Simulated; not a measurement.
# Re5Ti5Bi2IO4Lu, PBE: a self-consistent calculation at fixed positions

Program: an electronic-structure code (development build), plane waves with its own PAW datasets. The cell is a stack of two films. It was generated, and needn't be a real material.

## Input

Lengths are in Å, energies in eV and positions fractional. Keys for the starting density, mixing and convergence are left out.

```yaml
crystal:
  lattice:
    - [3.454449, 0.085015, 0.042139]
    - [-0.100684, -4.154421, -0.049853]
    - [0.251845, 0.251582, 20.600452]
  atoms:
    - { symbol: Re, position: [0.112041, 0.952027, 0.046216] }
    - { symbol: Re, position: [0.145863, 0.45947, 0.156687] }
    - { symbol: Re, position: [0.137718, 0.980846, 0.254236] }
    - { symbol: Re, position: [0.14541, 0.449152, 0.350755] }
    - { symbol: Re, position: [0.131631, 0.936068, 0.447962] }
    - { symbol: Ti, position: [0.629772, 0.474128, 0.052288] }
    - { symbol: Ti, position: [0.625376, 0.942726, 0.152232] }
    - { symbol: Ti, position: [0.646207, 0.496129, 0.249495] }
    - { symbol: Ti, position: [0.643548, 0.984531, 0.347069] }
    - { symbol: Ti, position: [0.635409, 0.442607, 0.449661] }
    - { symbol: Bi, position: [0.045811, 0.380859, 0.671647] }
    - { symbol: Bi, position: [0.027941, 0.341536, 0.923629] }
    - { symbol: I, position: [0.535525, 0.857169, 0.558808] }
    - { symbol: O, position: [0.511135, 0.352016, 0.723194] }
    - { symbol: O, position: [0.039042, 0.851823, 0.731219] }
    - { symbol: O, position: [0.537054, 0.349218, 0.865592] }
    - { symbol: O, position: [0.043668, 0.87443, 0.863784] }
    - { symbol: Lu, position: [0.510014, 0.841023, 0.791937] }
kpoints:
  mp_grid: { grid: [5, 4, 1], shift: [0.5, 0.0, 0.5] }
magnetization:
  spin_polarized: false
scf:
  occupations: { method: fermi_dirac }
  lower_state_search: "off"
hamiltonian:
  pseudopotentials: { kind: paw }
  xc: pbe
basis:
  ecutwfc: 420
```

## Result

- Free energy: -116147.3922 eV per cell, -6452.6329 eV per atom (its zero depends on the PAW datasets)
- Energy extrapolated to zero smearing: -116147.2159 eV per cell
- Valence electrons: 231
- k-points at the start of the run: 11
- Spin: not polarised

Electrons near each atom are the smooth valence density's integral over a sphere (radii in Å: Re 1.40, Ti 1.40, Bi 1.40, I 1.40, O 0.95, Lu 1.40). The spheres may overlap, only waves up to 11 Å⁻¹ are summed, and the values aren't ionic charges.

| Atom | Electrons |
|---|---|
| Re 1 | 13.61 |
| Re 2 | 13.85 |
| Re 3 | 13.93 |
| Re 4 | 13.87 |
| Re 5 | 13.77 |
| Ti 6 | 11.16 |
| Ti 7 | 11.36 |
| Ti 8 | 11.53 |
| Ti 9 | 11.55 |
| Ti 10 | 11.22 |
| Bi 11 | 13.00 |
| Bi 12 | 12.89 |
| I 13 | 15.19 |
| O 14 | 5.81 |
| O 15 | 5.75 |
| O 16 | 5.71 |
| O 17 | 5.67 |
| Lu 18 | 23.09 |

Long-wave Fourier components of the smooth valence density, as its integral over the cell times exp(-iG·r), in electrons:

| h k l | d, Å | Re | Im |
|---|---|---|---|
| 0 0 1 | 20.592 | 2.34 | -16.3 |
| 0 0 2 | 10.296 | -23.0 | 11.1 |
| 0 0 3 | 6.864 | -11.9 | -22.2 |
| 0 0 4 | 5.148 | 3.57 | -6.95 |
| 0 1 0 | 4.150 | 7.75 | 12.6 |
| 0 0 5 | 4.118 | -0.08 | -5.42 |
| 0 1 -1 | 4.087 | 3.79 | -11.7 |
| 0 1 1 | 4.050 | -14.7 | -1.46 |
| 0 1 -2 | 3.881 | -3.22 | -11.2 |
| 0 1 2 | 3.818 | 1.29 | -2.09 |
| 0 1 -3 | 3.588 | -27.2 | -19.9 |
| 0 1 3 | 3.515 | -4.53 | -28.9 |
| 1 0 0 | 3.451 | -7.51 | -6.14 |
| 0 0 6 | 3.432 | -7.52 | -7.19 |

This state isn't known to be the ground state.
